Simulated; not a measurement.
# ThGa2, PBE: a self-consistent calculation at fixed positions

Program: an electronic-structure code (development build), plane waves with its own PAW datasets. The cell is a known structure type with other elements put in, at an estimated volume. It was generated, and needn't be a real material.

## Input

Lengths are in Å, energies in eV and positions fractional. Keys for the starting density, mixing and convergence are left out.

```yaml
crystal:
  lattice:
    - [2.242989, 3.884969, 0.0]
    - [-2.242989, 3.884969, 0.0]
    - [0.0, 0.0, 4.294279]
  atoms:
    - { symbol: Th, position: [0.0, 0.0, 0.0] }
    - { symbol: Ga, position: [0.3333, 0.3334, 0.5] }
    - { symbol: Ga, position: [0.6666, 0.6667, 0.5] }
kpoints:
  mp_grid: { grid: [5, 5, 4], shift: [0.0, 0.0, 0.5] }
magnetization:
  spin_polarized: false
scf:
  occupations: { method: methfessel_paxton, width: 0.0546 }
  lower_state_search: "off"
hamiltonian:
  pseudopotentials: { kind: paw }
  xc: pbe
basis:
  ecutwfc: 420
```

## Result

- Free energy: -20801.3713 eV per cell, -6933.7904 eV per atom (its zero depends on the PAW datasets)
- Energy extrapolated to zero smearing: -20801.3713 eV per cell
- Valence electrons: 38
- k-points at the start of the run: 18
- Spin: not polarised

Electrons near each atom are the smooth valence density's integral over a sphere (radii in Å: Th 1.40, Ga 1.40). The spheres may overlap, only waves up to 11 Å⁻¹ are summed, and the values aren't ionic charges.

| Atom | Electrons |
|---|---|
| Th 1 | 8.41 |
| Ga 2 | 12.06 |
| Ga 3 | 12.06 |

Long-wave Fourier components of the smooth valence density, as its integral over the cell times exp(-iG·r), in electrons:

| h k l | d, Å | Re | Im |
|---|---|---|---|
| 0 0 1 | 4.294 | -14.7 | 0.00 |
| 0 1 0 | 3.885 | -4.58 | 0.00 |
| 1 0 0 | 3.885 | -4.58 | 0.00 |
| 1 1 0 | 3.885 | -4.57 | 0.00 |
| 0 1 1 | 2.881 | 12.2 | 0.00 |
| 0 1 -1 | 2.881 | 12.2 | 0.00 |
| 1 0 1 | 2.881 | 12.2 | 0.00 |
| 1 0 -1 | 2.881 | 12.2 | 0.00 |
| 1 1 1 | 2.881 | 12.2 | 0.00 |
| 1 1 -1 | 2.881 | 12.2 | 0.00 |
| 1 -1 0 | 2.243 | 16.8 | 0.01 |
| 1 2 0 | 2.243 | 16.8 | 0.00 |
| 2 1 0 | 2.243 | 16.8 | 0.00 |
| 0 0 2 | 2.147 | 16.0 | 0.00 |

This state isn't known to be the ground state.
